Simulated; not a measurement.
# NbRu, PBE: a self-consistent calculation at fixed positions

Program: an electronic-structure code (development build), plane waves with its own PAW datasets. The system is an isolated atom, molecule or cluster in a periodic box.

## Input

Lengths are in Å, energies in eV and positions fractional. Keys for the starting density, mixing and convergence are left out.

```yaml
crystal:
  lattice:
    - [8.114068, 0.0, 0.0]
    - [0.0, 6.258217, 0.0]
    - [0.0, 0.0, 10.950441]
  atoms:
    - { symbol: Nb, position: [0.510702, 0.513587, 0.406648] }
    - { symbol: Ru, position: [0.259253, 0.579872, 0.155474] }
kpoints:
  mp_grid: { grid: [1, 1, 1], shift: [0.0, 0.0, 0.0] }
magnetization:
  spin_polarized: false
scf:
  occupations: { method: fermi_dirac }
  lower_state_search: "off"
hamiltonian:
  pseudopotentials: { kind: paw }
  xc: pbe
basis:
  ecutwfc: 420
```

## Result

- Free energy: -10416.2728 eV per cell, -5208.1364 eV per atom (its zero depends on the PAW datasets)
- Energy extrapolated to zero smearing: -10415.8954 eV per cell
- Valence electrons: 29
- k-points at the start of the run: 1
- Spin: not polarised

Electrons near each atom are the smooth valence density's integral over a sphere (radii in Å: Nb 1.40, Ru 1.40). The spheres may overlap, only waves up to 11 Å⁻¹ are summed, and the values aren't ionic charges.

| Atom | Electrons |
|---|---|
| Nb 1 | 10.82 |
| Ru 2 | 14.51 |

Long-wave Fourier components of the smooth valence density, as its integral over the cell times exp(-iG·r), in electrons:

| h k l | d, Å | Re | Im |
|---|---|---|---|
| 0 0 1 | 10.950 | -1.58 | -19.6 |
| 1 0 0 | 8.114 | -12.5 | -14.1 |
| 1 0 1 | 6.519 | -2.90 | -1.50 |
| 1 0 -1 | 6.519 | 19.9 | -15.2 |
| 0 1 0 | 6.258 | -22.9 | 7.65 |
| 0 0 2 | 5.475 | -1.37 | -2.97 |
| 0 1 1 | 5.434 | 7.66 | 18.3 |
| 0 1 -1 | 5.434 | -4.08 | -12.6 |
| 1 1 0 | 4.955 | 16.6 | 9.60 |
| 1 -1 0 | 4.955 | 4.17 | 12.1 |
| 1 0 2 | 4.539 | -15.3 | -2.85 |
| 1 0 -2 | 4.539 | 8.95 | 12.9 |
| 1 1 1 | 4.515 | 4.21 | -3.65 |
| 1 1 -1 | 4.515 | -11.9 | 17.7 |

This state isn't known to be the ground state.
